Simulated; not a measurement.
# Pt3Ce3Mg3, PBE: a self-consistent calculation at fixed positions

Program: an electronic-structure code (development build), plane waves with its own PAW datasets. The cell is strained, with displaced atoms. It was generated, and needn't be a real material.

## Input

Lengths are in Å, energies in eV and positions fractional. Keys for the starting density, mixing and convergence are left out.

```yaml
crystal:
  lattice:
    - [7.665077, -0.107837, -0.120312]
    - [-3.925929, 6.563922, 0.137385]
    - [-0.065942, 0.048877, 4.062429]
  atoms:
    - { symbol: Pt, position: [0.00076, 0.005086, 0.994842] }
    - { symbol: Ce, position: [0.419068, 0.002722, 0.992954] }
    - { symbol: Ce, position: [0.5891, 0.584626, 0.994517] }
    - { symbol: Ce, position: [0.008912, 0.421671, 0.006211] }
    - { symbol: Mg, position: [0.757884, 0.995421, 0.494701] }
    - { symbol: Mg, position: [0.245721, 0.244855, 0.500166] }
    - { symbol: Mg, position: [0.003897, 0.762169, 0.503056] }
    - { symbol: Pt, position: [0.675808, 0.340234, 0.507078] }
    - { symbol: Pt, position: [0.336502, 0.672319, 0.488544] }
kpoints:
  mp_grid: { grid: [3, 3, 5], shift: [0.0, 0.5, 0.0] }
magnetization:
  spin_polarized: false
scf:
  occupations: { method: fermi_dirac }
  lower_state_search: "off"
hamiltonian:
  pseudopotentials: { kind: paw }
  xc: pbe
basis:
  ecutwfc: 420
```

## Result

- Free energy: -63074.8875 eV per cell, -7008.3208 eV per atom (its zero depends on the PAW datasets)
- Energy extrapolated to zero smearing: -63074.5476 eV per cell
- Valence electrons: 120
- k-points at the start of the run: 23
- Spin: not polarised

Electrons near each atom are the smooth valence density's integral over a sphere (radii in Å: Pt 1.40, Ce 1.40, Mg 1.40). The spheres may overlap, only waves up to 11 Å⁻¹ are summed, and the values aren't ionic charges.

| Atom | Electrons |
|---|---|
| Pt 1 | 17.02 |
| Ce 2 | 9.34 |
| Ce 3 | 9.34 |
| Ce 4 | 9.35 |
| Mg 5 | 9.09 |
| Mg 6 | 9.09 |
| Mg 7 | 9.09 |
| Pt 8 | 16.99 |
| Pt 9 | 17.01 |

Long-wave Fourier components of the smooth valence density, as its integral over the cell times exp(-iG·r), in electrons:

| h k l | d, Å | Re | Im |
|---|---|---|---|
| 1 -1 0 | 6.683 | 2.98 | 0.28 |
| 1 0 0 | 6.522 | 3.44 | 0.18 |
| 0 1 0 | 6.507 | 2.89 | 0.53 |
| 0 0 1 | 4.060 | -17.1 | 0.24 |
| 2 -1 0 | 3.830 | 24.6 | -2.70 |
| 1 -2 0 | 3.821 | 24.8 | 4.60 |
| 1 1 0 | 3.730 | 23.6 | 1.51 |
| 1 -1 -1 | 3.532 | 10.6 | -0.37 |
| 0 1 1 | 3.481 | 13.0 | -0.41 |
| 1 0 -1 | 3.470 | 12.9 | -0.55 |
| 1 0 1 | 3.424 | 10.9 | -0.24 |
| 1 -1 1 | 3.411 | 14.0 | 1.10 |
| 0 1 -1 | 3.409 | 11.0 | -1.50 |
| 2 -2 0 | 3.341 | 3.85 | 0.53 |

This state isn't known to be the ground state.
